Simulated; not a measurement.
# Ag2O4Fe2, r2SCAN +U: a self-consistent calculation at fixed positions

Program: an electronic-structure code (development build), plane waves with its own PAW datasets. The cell matches entry 4331398 of the Crystallography Open Database, at 1.034 times its volume per atom.

## Input

Lengths are in Å, energies in eV and positions fractional. Keys for the starting density, mixing and convergence are left out.

```yaml
crystal:
  lattice:
    - [1.53655693, 0.88712892, 6.26602363]
    - [-3.07311385, 1.77425785, 12.53204727]
    - [0.0, -1.77426796, 6.26602363]
  atoms:
    - { symbol: Ag, position: [0.0, 0.0, 0.0] }
    - { symbol: Ag, position: [0.0, 0.5, 0.0] }
    - { symbol: O, position: [0.1112, 0.0556, 0.1112] }
    - { symbol: O, position: [0.1112, 0.5556, 0.1112] }
    - { symbol: O, position: [0.8888, 0.4444, 0.8888] }
    - { symbol: O, position: [0.8888, 0.9444, 0.8888] }
    - { symbol: Fe, position: [0.5, 0.25, 0.5] }
    - { symbol: Fe, position: [0.5, 0.75, 0.5] }
kpoints:
  mp_grid: { grid: [7, 4, 7], shift: [0.5, 0.5, 0.5] }
magnetization:
  spin_polarized: true
scf:
  occupations: { method: gaussian, width: 0.2666 }
hamiltonian:
  pseudopotentials: { kind: paw }
  xc: r2scan
  hubbard:
    projectors: all-electron-ortho-atomic
    sites: [{ species: Fe, l: d, u_eff: 3.78 }]
basis:
  ecutwfc: 500
```

## Result

- Free energy: -26449.9686 eV per cell, -3306.2461 eV per atom (its zero depends on the PAW datasets)
- Energy extrapolated to zero smearing: -26449.9686 eV per cell
- Valence electrons: 94
- k-points at the start of the run: 56
- Spin: collinear
- Total spin moment of the cell: about 10.0 μB

Electrons near each atom are the smooth valence density's integral over a sphere (radii in Å: Ag 1.40, O 0.95, Fe 1.40). The spheres may overlap, only waves up to 11 Å⁻¹ are summed, and the values aren't ionic charges. The spin moments are the program's own, from other spheres that don't overlap.

| Atom | Electrons | Spin moment, μB |
|---|---|---|
| Ag 1 | 18.10 | 0.03 |
| Ag 2 | 18.10 | 0.03 |
| O 3 | 5.74 | 0.28 |
| O 4 | 5.74 | 0.28 |
| O 5 | 5.74 | 0.28 |
| O 6 | 5.74 | 0.28 |
| Fe 7 | 15.51 | 4.07 |
| Fe 8 | 15.51 | 4.07 |

Long-wave Fourier components of the smooth valence density, as its integral over the cell times exp(-iG·r), in electrons:

| h k l | d, Å | Re | Im |
|---|---|---|---|
| 1 2 1 | 6.266 | -5.96 | 0.00 |
| 2 4 2 | 3.133 | 39.7 | 0.00 |
| 1 0 0 | 2.635 | 14.7 | 0.00 |
| 0 0 1 | 2.635 | 14.7 | 0.00 |
| 0 2 0 | 2.635 | 14.7 | 0.00 |
| 0 2 1 | 2.561 | 45.1 | 0.00 |
| 1 2 0 | 2.561 | 45.1 | 0.00 |
| 1 0 1 | 2.561 | 45.1 | 0.00 |
| 1 2 2 | 2.316 | 25.3 | 0.00 |
| 2 2 1 | 2.316 | 25.3 | 0.00 |
| 1 4 1 | 2.316 | 25.3 | 0.00 |
| 1 4 2 | 2.172 | -11.9 | 0.00 |
| 2 4 1 | 2.172 | -11.9 | 0.00 |
| 2 2 2 | 2.172 | -11.9 | 0.00 |

This state isn't known to be the ground state.
